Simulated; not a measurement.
# C4Zr2B4, r2SCAN: a self-consistent calculation at fixed positions

Program: an electronic-structure code (development build), plane waves with its own PAW datasets. The cell is a known structure type with other elements put in, at an estimated volume. It was generated, and needn't be a real material.

## Input

Lengths are in Å, energies in eV and positions fractional. Keys for the starting density, mixing and convergence are left out.

```yaml
crystal:
  lattice:
    - [4.991746, 0.0, 0.0]
    - [0.0, 4.991746, 0.0]
    - [0.0, 0.0, 3.538702]
  atoms:
    - { symbol: C, position: [0.1601, 0.6601, 0.5] }
    - { symbol: C, position: [0.3399, 0.1601, 0.5] }
    - { symbol: C, position: [0.8399, 0.3399, 0.5] }
    - { symbol: C, position: [0.6601, 0.8399, 0.5] }
    - { symbol: Zr, position: [0.0, 0.0, 0.0] }
    - { symbol: Zr, position: [0.5, 0.5, 0.0] }
    - { symbol: B, position: [0.3618, 0.8618, 0.5] }
    - { symbol: B, position: [0.1382, 0.3618, 0.5] }
    - { symbol: B, position: [0.6382, 0.1382, 0.5] }
    - { symbol: B, position: [0.8618, 0.6382, 0.5] }
kpoints:
  mp_grid: { grid: [4, 4, 5], shift: [0.5, 0.5, 0.0] }
magnetization:
  spin_polarized: false
scf:
  occupations: { method: fermi_dirac }
  lower_state_search: "off"
hamiltonian:
  pseudopotentials: { kind: paw }
  xc: r2scan
basis:
  ecutwfc: 500
```

## Result

- Free energy: -10024.4058 eV per cell, -1002.4406 eV per atom (its zero depends on the PAW datasets)
- Energy extrapolated to zero smearing: -10024.3851 eV per cell
- Valence electrons: 52
- k-points at the start of the run: 9
- Spin: not polarised

Electrons near each atom are the smooth valence density's integral over a sphere (radii in Å: C 1.06, Zr 1.40, B 1.15). The spheres may overlap, only waves up to 11 Å⁻¹ are summed, and the values aren't ionic charges.

| Atom | Electrons |
|---|---|
| C 1 | 4.72 |
| C 2 | 4.72 |
| C 3 | 4.72 |
| C 4 | 4.72 |
| Zr 5 | 10.07 |
| Zr 6 | 10.07 |
| B 7 | 4.52 |
| B 8 | 4.52 |
| B 9 | 4.52 |
| B 10 | 4.52 |

Long-wave Fourier components of the smooth valence density, as its integral over the cell times exp(-iG·r), in electrons:

| h k l | d, Å | Re | Im |
|---|---|---|---|
| 0 0 1 | 3.539 | -4.21 | 0.00 |
| 1 1 0 | 3.530 | 7.80 | 0.00 |
| 1 -1 0 | 3.530 | 7.80 | 0.00 |
| 1 1 1 | 2.499 | 13.2 | 0.00 |
| 1 1 -1 | 2.499 | 13.2 | 0.00 |
| 1 -1 1 | 2.499 | 13.2 | 0.00 |
| 1 -1 -1 | 2.499 | 13.2 | 0.00 |
| 0 2 0 | 2.496 | 5.00 | 0.00 |
| 2 0 0 | 2.496 | 5.00 | 0.00 |
| 1 2 0 | 2.232 | -2.62 | 0.00 |
| 1 -2 0 | 2.232 | 2.62 | 0.00 |
| 2 1 0 | 2.232 | 2.62 | 0.00 |
| 2 -1 0 | 2.232 | -2.62 | 0.00 |
| 0 2 1 | 2.040 | 9.44 | 0.00 |

This state isn't known to be the ground state.
